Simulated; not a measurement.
# Pr3Bi3F6AuO2, a composed functional: a self-consistent calculation at fixed positions

Program: an electronic-structure code (development build), plane waves with its own PAW datasets. The cell is a stack of two films. It was generated, and needn't be a real material.

## Input

Lengths are in Å, energies in eV and positions fractional. Keys for the starting density, mixing and convergence are left out.

```yaml
crystal:
  lattice:
    - [4.701328, -0.033916, 0.057736]
    - [-1.602916, -4.259024, -0.045787]
    - [0.19381, 0.093817, 15.627335]
  atoms:
    - { symbol: Pr, position: [0.180637, 0.496541, 0.049638] }
    - { symbol: Pr, position: [0.52196, 0.173094, 0.250118] }
    - { symbol: Pr, position: [0.851202, 0.841393, 0.446075] }
    - { symbol: Bi, position: [0.854486, 0.838423, 0.151215] }
    - { symbol: Bi, position: [0.183303, 0.503654, 0.349443] }
    - { symbol: Bi, position: [0.518684, 0.165521, 0.549612] }
    - { symbol: F, position: [0.970093, 0.442898, 0.739463] }
    - { symbol: F, position: [0.946413, 0.793903, 0.949829] }
    - { symbol: Au, position: [0.063397, 0.141521, 0.666377] }
    - { symbol: F, position: [0.39513, 0.372877, 0.638558] }
    - { symbol: F, position: [0.727086, 0.913473, 0.70035] }
    - { symbol: O, position: [0.544503, 0.583138, 0.827639] }
    - { symbol: O, position: [0.383026, 0.66073, 0.863828] }
    - { symbol: F, position: [0.690729, 0.191059, 0.907001] }
    - { symbol: F, position: [0.23122, 0.04694, 0.779028] }
kpoints:
  mp_grid: { grid: [4, 4, 2], shift: [0.5, 0.0, 0.0] }
magnetization:
  spin_polarized: false
scf:
  occupations: { method: fermi_dirac }
  lower_state_search: "off"
hamiltonian:
  pseudopotentials: { kind: paw }
  xc: { exchange: { rpbe: 0.58, slater: 0.42 }, correlation: pbe }
basis:
  ecutwfc: 420
```

## Result

- Free energy: -76104.2263 eV per cell, -5073.6151 eV per atom (its zero depends on the PAW datasets)
- Energy extrapolated to zero smearing: -76103.3967 eV per cell
- Valence electrons: 157
- k-points at the start of the run: 16
- Spin: not polarised

Electrons near each atom are the smooth valence density's integral over a sphere (radii in Å: Pr 1.40, Bi 1.40, F 0.96, Au 1.40, O 0.95). The spheres may overlap, only waves up to 11 Å⁻¹ are summed, and the values aren't ionic charges.

| Atom | Electrons |
|---|---|
| Pr 1 | 10.27 |
| Pr 2 | 10.47 |
| Pr 3 | 10.49 |
| Bi 4 | 13.08 |
| Bi 5 | 13.08 |
| Bi 6 | 13.21 |
| F 7 | 6.68 |
| F 8 | 6.55 |
| Au 9 | 20.17 |
| F 10 | 7.26 |
| F 11 | 7.00 |
| O 12 | 6.22 |
| O 13 | 6.25 |
| F 14 | 6.50 |
| F 15 | 6.59 |

Long-wave Fourier components of the smooth valence density, as its integral over the cell times exp(-iG·r), in electrons:

| h k l | d, Å | Re | Im |
|---|---|---|---|
| 0 0 1 | 15.623 | -9.85 | 17.8 |
| 0 0 2 | 7.811 | -15.6 | -10.7 |
| 0 0 3 | 5.208 | 10.7 | -2.03 |
| 1 0 0 | 4.411 | 10.8 | -1.90 |
| 0 1 0 | 4.270 | 8.05 | -9.92 |
| 1 0 1 | 4.266 | 9.31 | 4.90 |
| 1 0 -1 | 4.225 | 1.64 | 2.88 |
| 0 1 -1 | 4.132 | -24.5 | 10.3 |
| 0 1 1 | 4.106 | 5.89 | 27.5 |
| 0 0 4 | 3.906 | -10.4 | 12.7 |
| 1 0 2 | 3.873 | -0.01 | -1.64 |
| 1 0 -2 | 3.811 | -4.48 | 13.5 |
| 1 -1 0 | 3.791 | 17.4 | 7.63 |
| 0 1 -2 | 3.767 | 12.9 | 26.0 |

This state isn't known to be the ground state.
